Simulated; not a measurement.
# F4Ni2, ωPBEh: a self-consistent calculation at fixed positions

Program: an electronic-structure code (development build), plane waves with its own PAW datasets. The cell is strained, with displaced atoms. It was generated, and needn't be a real material.

## Input

Lengths are in Å, energies in eV and positions fractional. Keys for the starting density, mixing and convergence are left out.

```yaml
crystal:
  lattice:
    - [4.600197, -0.088177, 0.028692]
    - [-0.088177, 4.585923, 0.035532]
    - [0.019028, 0.023564, 2.985369]
  atoms:
    - { symbol: F, position: [0.304883, 0.300486, 0.003837] }
    - { symbol: F, position: [0.181001, 0.800769, 0.49453] }
    - { symbol: F, position: [0.702163, 0.693804, 0.990211] }
    - { symbol: F, position: [0.799998, 0.196977, 0.501028] }
    - { symbol: Ni, position: [0.00874, 0.988779, 0.002026], spin: 2.0 }
    - { symbol: Ni, position: [0.498622, 0.496706, 0.512681], spin: -2.0 }
kpoints:
  mp_grid: { grid: [4, 4, 6], shift: [0, 0, 0] }
magnetization:
  spin_polarized: true
scf:
  occupations: { method: fermi_dirac }
hamiltonian:
  pseudopotentials: { kind: paw }
  xc: wpbeh
basis:
  ecutwfc: 420
```

## Result

- Free energy: -14913.4821 eV per cell, -2485.5803 eV per atom (its zero depends on the PAW datasets)
- Energy extrapolated to zero smearing: -14913.4821 eV per cell
- Valence electrons: 64
- k-points at the start of the run: 52
- Spin: collinear
- Total spin moment of the cell: about 0.0 μB

Electrons near each atom are the smooth valence density's integral over a sphere (radii in Å: F 0.96, Ni 1.38). The spheres may overlap, only waves up to 11 Å⁻¹ are summed, and the values aren't ionic charges. The spin moments are the program's own, from other spheres that don't overlap.

| Atom | Electrons | Spin moment, μB |
|---|---|---|
| F 1 | 6.81 | -0.03 |
| F 2 | 6.81 | 0.04 |
| F 3 | 6.81 | -0.03 |
| F 4 | 6.78 | 0.03 |
| Ni 5 | 17.97 | 1.72 |
| Ni 6 | 17.81 | -1.73 |

Long-wave Fourier components of the smooth valence density, as its integral over the cell times exp(-iG·r), in electrons:

| h k l | d, Å | Re | Im |
|---|---|---|---|
| 1 0 0 | 4.597 | 0.60 | -0.59 |
| 0 1 0 | 4.583 | -0.13 | 0.70 |
| 1 -1 0 | 3.310 | 30.5 | -2.84 |
| 1 1 0 | 3.185 | 29.8 | 1.41 |
| 0 0 1 | 2.985 | 0.03 | 0.95 |
| 0 1 1 | 2.520 | 17.9 | -0.21 |
| 1 0 1 | 2.519 | 17.2 | -1.97 |
| 1 0 -1 | 2.489 | 18.3 | 0.52 |
| 0 1 -1 | 2.483 | 18.1 | 2.26 |
| 2 0 0 | 2.299 | 9.22 | -1.56 |
| 0 2 0 | 2.292 | 8.69 | 1.77 |
| 1 -1 -1 | 2.219 | 15.7 | -2.31 |
| 1 -1 1 | 2.214 | 15.5 | -0.26 |
| 1 1 1 | 2.200 | -15.5 | -0.21 |

This state isn't known to be the ground state.
